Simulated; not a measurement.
# RhO2, PBE with spin-orbit coupling: a self-consistent calculation at fixed positions

Program: an electronic-structure code (development build), plane waves with its own PAW datasets. The cell is a crystal's, with a point defect. It was generated, and needn't be a real material.

## Input

Lengths are in Å, energies in eV and positions fractional. Keys for the starting density, mixing and convergence are left out.

```yaml
crystal:
  lattice:
    - [2.963533, 0.016232, 0.033375]
    - [-1.467709, 2.60775, 0.024023]
    - [-1.424403, 0.938037, 4.829187]
  atoms:
    - { symbol: Rh, position: [0.993989, 0.007606, 0.000113], spin: 1, spin_axis: [0.62552, 0.4176, -0.65904] }
    - { symbol: O, position: [0.251656, 0.756224, 0.749097] }
    - { symbol: O, position: [0.766292, 0.249961, 0.258714] }
kpoints:
  mp_grid: { grid: [7, 7, 4], shift: [0.0, 0.0, 0.5] }
magnetization:
  noncollinear: true
  spin_orbit: true
scf:
  occupations: { method: fermi_dirac, width: 0.0465 }
hamiltonian:
  pseudopotentials: { kind: paw_fr }
  xc: pbe
basis:
  ecutwfc: 420
```

## Result

- Free energy: -7535.7150 eV per cell, -2511.9050 eV per atom (its zero depends on the PAW datasets)
- Energy extrapolated to zero smearing: -7535.7082 eV per cell
- Valence electrons: 29
- k-points at the start of the run: 196
- Spin: spinor wavefunctions
- Total spin moment of the cell: about (0.2, 0.2, -0.9) μB

Electrons near each atom are the smooth valence density's integral over a sphere (radii in Å: Rh 1.40, O 0.95). The spheres may overlap, only waves up to 11 Å⁻¹ are summed, and the values aren't ionic charges. The spin moments are the program's own, under a smooth weight round each atom that overlaps its neighbours', so an atom can show some of a neighbour's spin and they needn't add up to the total.

| Atom | Electrons | Spin moment (x, y, z), μB |
|---|---|---|
| Rh 1 | 16.25 | 0.10, 0.11, -0.57 |
| O 2 | 5.48 | 0.03, 0.03, -0.18 |
| O 3 | 5.47 | 0.04, 0.04, -0.20 |

Long-wave Fourier components of the smooth valence density, as its integral over the cell times exp(-iG·r), in electrons:

| h k l | d, Å | Re | Im |
|---|---|---|---|
| 0 0 1 | 4.830 | 13.4 | -0.01 |
| 1 0 0 | 2.564 | 9.44 | 0.32 |
| 0 1 0 | 2.559 | 9.22 | -0.43 |
| 1 -1 -1 | 2.526 | 8.66 | 0.77 |
| 0 1 1 | 2.484 | 1.28 | -0.10 |
| 1 -1 0 | 2.422 | 1.21 | 1.01 |
| 0 0 2 | 2.415 | 1.34 | 0.35 |
| 1 0 -1 | 2.412 | 1.22 | 0.57 |
| 1 0 1 | 2.142 | 13.7 | -0.24 |
| 1 -1 -2 | 2.090 | 13.3 | 0.69 |
| 0 1 -1 | 2.090 | 13.3 | -0.30 |
| 0 1 2 | 1.972 | 6.78 | -0.34 |
| 1 -1 1 | 1.925 | 6.81 | 0.51 |
| 1 0 -2 | 1.899 | 6.23 | 0.25 |

This state isn't known to be the ground state.
